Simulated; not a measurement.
# O3LaV, r2SCAN +U: a self-consistent calculation at fixed positions

Program: an electronic-structure code (development build), plane waves with its own PAW datasets. The cell is strained, with displaced atoms. It was generated, and needn't be a real material.

## Input

Lengths are in Å, energies in eV and positions fractional. Keys for the starting density, mixing and convergence are left out.

```yaml
crystal:
  lattice:
    - [3.937278, 0.04488, -0.175727]
    - [0.04488, 3.936176, -0.040191]
    - [-0.175727, -0.040191, 4.019789]
  atoms:
    - { symbol: O, position: [0.549482, 0.425235, 0.947219] }
    - { symbol: O, position: [0.03196, 0.517615, 0.481772] }
    - { symbol: O, position: [0.471631, 0.966902, 0.511842] }
    - { symbol: La, position: [0.068865, 0.009842, 0.012345] }
    - { symbol: V, position: [0.478378, 0.545945, 0.516967] }
kpoints:
  mp_grid: { grid: [5, 5, 5], shift: [0.0, 0.5, 0.5] }
magnetization:
  spin_polarized: true
scf:
  occupations: { method: methfessel_paxton, width: 0.1705 }
hamiltonian:
  pseudopotentials: { kind: paw }
  xc: r2scan
  hubbard:
    projectors: all-electron-ortho-atomic
    sites: [{ species: V, l: d, u_eff: 6.4 }]
basis:
  ecutwfc: 500
```

## Result

- Free energy: -10889.5905 eV per cell, -2177.9181 eV per atom (its zero depends on the PAW datasets)
- Energy extrapolated to zero smearing: -10889.5905 eV per cell
- Valence electrons: 42
- k-points at the start of the run: 63
- Spin: collinear
- Total spin moment of the cell: about 2.0 μB

Electrons near each atom are the smooth valence density's integral over a sphere (radii in Å: O 0.95, La 1.40, V 1.40). The spheres may overlap, only waves up to 11 Å⁻¹ are summed, and the values aren't ionic charges. The spin moments are the program's own, from other spheres that don't overlap.

| Atom | Electrons | Spin moment, μB |
|---|---|---|
| O 1 | 5.80 | 0.01 |
| O 2 | 5.83 | 0.01 |
| O 3 | 5.93 | 0.00 |
| La 4 | 8.11 | 0.03 |
| V 5 | 14.10 | 1.28 |

Eigenvalues of the Hubbard occupation matrices (spin up; spin down):

- V 5 3d: 0.13 0.22 0.27 0.97 0.98; 0.08 0.09 0.11 0.20 0.23

Long-wave Fourier components of the smooth valence density, as the integral over the cell of the density times exp(-iG·r), in electrons:

| h k l | d, Å | Re | Im |
|---|---|---|---|
| 0 0 1 | 4.007 | -9.31 | 2.08 |
| 0 1 0 | 3.935 | -8.27 | 1.67 |
| 1 0 0 | 3.925 | -9.29 | -4.11 |
| 1 0 -1 | 2.936 | 8.00 | 5.90 |
| 0 1 -1 | 2.834 | 7.07 | -4.25 |
| 1 1 0 | 2.809 | 6.99 | -2.53 |
| 0 1 1 | 2.782 | 7.72 | -7.24 |
| 1 -1 0 | 2.749 | 4.71 | -0.57 |
| 1 0 1 | 2.689 | 6.16 | -0.65 |
| 1 1 -1 | 2.388 | 6.04 | -1.24 |
| 1 -1 -1 | 2.320 | 5.36 | -8.06 |
| 1 1 1 | 2.222 | 5.40 | 2.65 |
| 1 -1 1 | 2.218 | 5.91 | -4.75 |
| 0 0 2 | 2.004 | 15.5 | 0.73 |

This state isn't known to be the ground state.
